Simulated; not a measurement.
# Rh4Ge4Sm2, PBE +U: a self-consistent calculation at fixed positions

Program: an electronic-structure code (development build), plane waves with its own PAW datasets. The cell matches entry 1537994 of the Crystallography Open Database, at 0.988 times its volume per atom.

## Input

Lengths are in Å, energies in eV and positions fractional. Keys for the starting density, mixing and convergence are left out.

```yaml
crystal:
  lattice:
    - [0.0, 0.0, 10.32691724]
    - [4.1088583, 0.0, 0.0]
    - [0.0, 4.1088583, 0.0]
  atoms:
    - { symbol: Rh, position: [0.25, 0.0, 0.5] }
    - { symbol: Rh, position: [0.75, 0.5, 0.0] }
    - { symbol: Rh, position: [0.25, 0.5, 0.0] }
    - { symbol: Rh, position: [0.75, 0.0, 0.5] }
    - { symbol: Ge, position: [0.375, 0.0, 0.0] }
    - { symbol: Ge, position: [0.875, 0.5, 0.5] }
    - { symbol: Ge, position: [0.125, 0.5, 0.5] }
    - { symbol: Ge, position: [0.625, 0.0, 0.0] }
    - { symbol: Sm, position: [0.0, 0.0, 0.0] }
    - { symbol: Sm, position: [0.5, 0.5, 0.5] }
kpoints:
  mp_grid: { grid: [2, 5, 5], shift: [0.0, 0.0, 0.0] }
magnetization:
  spin_polarized: true
scf:
  occupations: { method: fermi_dirac, width: 0.0833 }
hamiltonian:
  pseudopotentials: { kind: paw }
  xc: pbe
  hubbard:
    projectors: all-electron-ortho-atomic
    sites: [{ species: Sm, l: f, u_eff: 2.84 }]
basis:
  ecutwfc: 420
```

## Result

- Free energy: -59287.6676 eV per cell, -5928.7668 eV per atom (its zero depends on the PAW datasets)
- Energy extrapolated to zero smearing: -59287.5919 eV per cell
- Valence electrons: 156
- k-points at the start of the run: 26 (the crystal's symmetry wasn't imposed)
- Spin: collinear
- Total spin moment of the cell: about 11.6 μB

Electrons near each atom are the smooth valence density's integral over a sphere (radii in Å: Rh 1.40, Ge 1.40, Sm 1.40). The spheres may overlap, only waves up to 11 Å⁻¹ are summed, and the values aren't ionic charges. The spin moments are the program's own, from other spheres that don't overlap.

| Atom | Electrons | Spin moment, μB |
|---|---|---|
| Rh 1 | 16.50 | -0.01 |
| Rh 2 | 16.50 | -0.01 |
| Rh 3 | 16.50 | -0.01 |
| Rh 4 | 16.50 | -0.01 |
| Ge 5 | 13.45 | -0.01 |
| Ge 6 | 13.45 | -0.01 |
| Ge 7 | 13.45 | -0.01 |
| Ge 8 | 13.45 | -0.01 |
| Sm 9 | 13.84 | 5.61 |
| Sm 10 | 13.84 | 5.61 |

Long-wave Fourier components of the smooth valence density, as its integral over the cell times exp(-iG·r), in electrons:

| h k l | d, Å | Re | Im |
|---|---|---|---|
| 2 0 0 | 5.163 | -32.5 | 0.00 |
| 1 0 1 | 3.818 | -9.54 | 0.00 |
| 1 0 -1 | 3.818 | -9.54 | 0.00 |
| 1 1 0 | 3.818 | -9.53 | 0.00 |
| 1 -1 0 | 3.818 | -9.53 | 0.00 |
| 0 1 1 | 2.905 | 13.1 | 0.00 |
| 0 1 -1 | 2.905 | 13.1 | 0.00 |
| 3 0 1 | 2.639 | 40.5 | 0.00 |
| 3 0 -1 | 2.639 | 40.5 | 0.00 |
| 3 1 0 | 2.639 | 40.5 | 0.00 |
| 3 -1 0 | 2.639 | 40.5 | 0.00 |
| 4 0 0 | 2.582 | 16.4 | 0.00 |
| 2 1 1 | 2.532 | 50.9 | 0.00 |
| 2 1 -1 | 2.532 | 50.9 | 0.00 |

This state isn't known to be the ground state. An open f shell has many self-consistent states, and a run often ends in a higher one.
